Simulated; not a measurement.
# O6Cr2, r2SCAN: a self-consistent calculation at fixed positions

Program: an electronic-structure code (development build), plane waves with its own PAW datasets. The cell is strained, with displaced atoms. It was generated, and needn't be a real material.

## Input

Lengths are in Å, energies in eV and positions fractional. Keys for the starting density, mixing and convergence are left out.

```yaml
crystal:
  lattice:
    - [2.35529223, 4.24034954, 0.05661579]
    - [2.33627613, -4.22970702, -0.04010808]
    - [-0.01979615, -0.06491588, -5.78932542]
  atoms:
    - { symbol: O, position: [0.15007784, 0.46574944, 0.75481624] }
    - { symbol: O, position: [0.44705187, 0.14274092, 0.24510339] }
    - { symbol: Cr, position: [0.90154472, 0.09819299, 0.74764809] }
    - { symbol: Cr, position: [0.12567622, 0.90891123, 0.25033027] }
    - { symbol: O, position: [0.88952424, 0.87228966, 0.99830947] }
    - { symbol: O, position: [0.89842871, 0.89446833, 0.49991217] }
    - { symbol: O, position: [0.64691606, 0.20202243, 0.75771227] }
    - { symbol: O, position: [0.22209759, 0.66337816, 0.2431318] }
kpoints:
  mp_grid: { grid: [5, 5, 3], shift: [0.0, 0.5, 0.0] }
magnetization:
  spin_polarized: false
scf:
  occupations: { method: fermi_dirac }
  lower_state_search: "off"
hamiltonian:
  pseudopotentials: { kind: paw }
  xc: r2scan
basis:
  ecutwfc: 500
```

## Result

- Free energy: -10170.1811 eV per cell, -1271.2726 eV per atom (its zero depends on the PAW datasets)
- Energy extrapolated to zero smearing: -10170.1810 eV per cell
- Valence electrons: 64
- k-points at the start of the run: 38
- Spin: not polarised

Electrons near each atom are the smooth valence density's integral over a sphere (radii in Å: O 0.95, Cr 1.40). The spheres may overlap, only waves up to 11 Å⁻¹ are summed, and the values aren't ionic charges.

| Atom | Electrons |
|---|---|
| O 1 | 5.76 |
| O 2 | 6.25 |
| Cr 3 | 16.81 |
| Cr 4 | 18.01 |
| O 5 | 5.73 |
| O 6 | 5.75 |
| O 7 | 5.72 |
| O 8 | 5.87 |

Long-wave Fourier components of the smooth valence density, as the integral over the cell of the density times exp(-iG·r), in electrons:

| h k l | d, Å | Re | Im |
|---|---|---|---|
| 0 0 1 | 5.788 | 0.66 | 0.12 |
| 1 -1 0 | 4.234 | 2.72 | -1.05 |
| 1 0 0 | 4.111 | 20.4 | -1.77 |
| 0 1 0 | 4.096 | 22.4 | 0.95 |
| 1 -1 -1 | 3.455 | 23.9 | -1.42 |
| 1 -1 1 | 3.381 | -24.8 | 0.34 |
| 1 0 -1 | 3.379 | 18.4 | -4.68 |
| 0 1 1 | 3.351 | 16.1 | -3.54 |
| 0 1 -1 | 3.336 | -17.4 | 4.31 |
| 1 0 1 | 3.325 | -19.1 | 4.57 |
| 0 0 2 | 2.894 | -26.3 | -0.10 |
| 2 -1 0 | 2.423 | 5.29 | 13.7 |
| 1 -1 -2 | 2.415 | 13.1 | -0.12 |
| 1 -2 0 | 2.414 | 5.86 | -13.3 |

This state isn't known to be the ground state. Spin polarisation was switched off, and a magnetic state may lie much lower.
